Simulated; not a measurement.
# Cs2I2Ag2Br2, a composed functional: a self-consistent calculation at fixed positions

Program: an electronic-structure code (development build), plane waves with its own PAW datasets. The cell is a known structure type with other elements put in, then strained and with its atoms displaced. It was generated, and needn't be a real material.

## Input

Lengths are in Å, energies in eV and positions fractional. Keys for the starting density, mixing and convergence are left out.

```yaml
crystal:
  lattice:
    - [4.87576, -0.00598, -0.026262]
    - [2.447573, -7.906305, -0.026633]
    - [0.041522, -0.01317, -7.972786]
  atoms:
    - { symbol: Cs, position: [0.389812, 0.203368, 0.242917] }
    - { symbol: Cs, position: [0.591736, 0.790295, 0.742739] }
    - { symbol: I, position: [0.296724, 0.406193, 0.753912] }
    - { symbol: I, position: [0.680069, 0.585242, 0.260409] }
    - { symbol: Ag, position: [0.892005, 0.24287, 0.744155] }
    - { symbol: Ag, position: [0.11495, 0.760391, 0.255049] }
    - { symbol: Br, position: [0.012861, 0.002743, 0.504114] }
    - { symbol: Br, position: [0.008352, 0.98875, 0.987345] }
kpoints:
  mp_grid: { grid: [4, 3, 3], shift: [0.0, 0.5, 0.0] }
magnetization:
  spin_polarized: false
scf:
  occupations: { method: fermi_dirac, width: 0.0134 }
  lower_state_search: "off"
hamiltonian:
  pseudopotentials: { kind: paw }
  xc: { exchange: { rpw86: 0.46, rpbe: 0.54 }, correlation: pbe }
basis:
  ecutwfc: 420
```

## Result

- Free energy: -47331.7585 eV per cell, -5916.4698 eV per atom (its zero depends on the PAW datasets)
- Energy extrapolated to zero smearing: -47331.7585 eV per cell
- Valence electrons: 104
- k-points at the start of the run: 19
- Spin: not polarised

Electrons near each atom are the smooth valence density's integral over a sphere (radii in Å: Cs 1.40, I 1.40, Ag 1.40, Br 1.40). The spheres may overlap, only waves up to 11 Å⁻¹ are summed, and the values aren't ionic charges.

| Atom | Electrons |
|---|---|
| Cs 1 | 6.69 |
| Cs 2 | 6.69 |
| I 3 | 15.13 |
| I 4 | 15.12 |
| Ag 5 | 17.99 |
| Ag 6 | 17.96 |
| Br 7 | 6.13 |
| Br 8 | 6.12 |

Long-wave Fourier components of the smooth valence density, as its integral over the cell times exp(-iG·r), in electrons:

| h k l | d, Å | Re | Im |
|---|---|---|---|
| 0 0 1 | 7.972 | -1.87 | 0.69 |
| 0 1 0 | 7.903 | -8.03 | -0.31 |
| 0 1 1 | 5.622 | 37.0 | -0.26 |
| 0 1 -1 | 5.603 | -36.1 | -1.05 |
| 1 1 0 | 4.662 | 17.8 | -2.29 |
| 1 0 0 | 4.656 | 15.6 | -2.40 |
| 1 1 1 | 4.044 | 2.38 | -0.30 |
| 1 0 1 | 4.037 | -2.00 | 1.06 |
| 1 1 -1 | 4.005 | -3.79 | 4.21 |
| 1 0 -1 | 4.005 | 0.98 | -3.43 |
| 0 0 2 | 3.986 | -54.9 | 1.70 |
| 0 2 0 | 3.952 | -18.1 | 1.32 |
| 1 2 0 | 3.583 | 7.06 | 3.04 |
| 1 -1 0 | 3.574 | 12.0 | 0.44 |

This state isn't known to be the ground state.
